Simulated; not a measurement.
# Lu4Si4Au4, a composed functional: a self-consistent calculation at fixed positions

Program: an electronic-structure code (development build), plane waves with its own PAW datasets. The cell is a slab in vacuum. It was generated, and needn't be a real material.

## Input

Lengths are in Å, energies in eV and positions fractional. Keys for the starting density, mixing and convergence are left out.

```yaml
crystal:
  lattice:
    - [7.255894, 0.0, 0.0]
    - [-0.003631, 4.314435, 0.0]
    - [0.0, 0.0, 23.84703295]
  atoms:
    - { symbol: Lu, position: [0.968904, 0.332696, 0.46782695] }
    - { symbol: Lu, position: [0.984383, 0.925455, 0.62819306] }
    - { symbol: Lu, position: [0.49541, 0.339129, 0.46719643] }
    - { symbol: Lu, position: [0.472796, 0.900879, 0.64356153] }
    - { symbol: Si, position: [0.301347, 0.497389, 0.35643847] }
    - { symbol: Si, position: [0.29929, 0.920333, 0.52115551] }
    - { symbol: Si, position: [0.733656, 0.345957, 0.36817459] }
    - { symbol: Si, position: [0.672846, 0.890801, 0.52337607] }
    - { symbol: Au, position: [0.219647, 0.941138, 0.39820352] }
    - { symbol: Au, position: [0.198846, 0.368229, 0.57370913] }
    - { symbol: Au, position: [0.762905, 0.926271, 0.41212426] }
    - { symbol: Au, position: [0.77983, 0.444293, 0.5721346] }
kpoints:
  mp_grid: { grid: [3, 4, 1], shift: [0.5, 0.5, 0.0] }
magnetization:
  spin_polarized: false
scf:
  occupations: { method: fermi_dirac }
  lower_state_search: "off"
hamiltonian:
  pseudopotentials: { kind: paw }
  xc: { exchange: r2scan, correlation: pbesol }
efield:
  axis: 3
  dipole_correction: true
basis:
  ecutwfc: 500
```

## Result

- Free energy: -114294.4042 eV per cell, -9524.5337 eV per atom (its zero depends on the PAW datasets)
- Energy extrapolated to zero smearing: -114294.2434 eV per cell
- Valence electrons: 192
- k-points at the start of the run: 6
- Spin: not polarised

Electrons near each atom are the smooth valence density's integral over a sphere (radii in Å: Lu 1.40, Si 1.40, Au 1.40). The spheres may overlap, only waves up to 11 Å⁻¹ are summed, and the values aren't ionic charges.

| Atom | Electrons |
|---|---|
| Lu 1 | 22.83 |
| Lu 2 | 22.73 |
| Lu 3 | 22.94 |
| Lu 4 | 22.55 |
| Si 5 | 3.18 |
| Si 6 | 3.39 |
| Si 7 | 3.59 |
| Si 8 | 3.48 |
| Au 9 | 17.98 |
| Au 10 | 17.98 |
| Au 11 | 18.20 |
| Au 12 | 18.01 |

Long-wave Fourier components of the smooth valence density, as the integral over the cell of the density times exp(-iG·r), in electrons:

| h k l | d, Å | Re | Im |
|---|---|---|---|
| 0 0 1 | 23.847 | -159 | 17.9 |
| 0 0 2 | 11.924 | 79.8 | -18.5 |
| 0 0 3 | 7.949 | 0.52 | -1.53 |
| 1 0 0 | 7.256 | 9.41 | 2.91 |
| 1 0 1 | 6.942 | -8.72 | -3.72 |
| 1 0 -1 | 6.942 | -10.7 | -5.34 |
| 1 0 2 | 6.198 | 6.40 | 3.54 |
| 1 0 -2 | 6.198 | 10.5 | 12.0 |
| 0 0 4 | 5.962 | -44.6 | 29.3 |
| 1 0 3 | 5.359 | 1.04 | -0.01 |
| 1 0 -3 | 5.359 | -5.73 | -18.5 |
| 0 0 5 | 4.769 | 44.4 | -46.5 |
| 1 0 4 | 4.606 | -13.3 | -4.71 |
| 1 0 -4 | 4.606 | -3.39 | 18.4 |

This state isn't known to be the ground state.
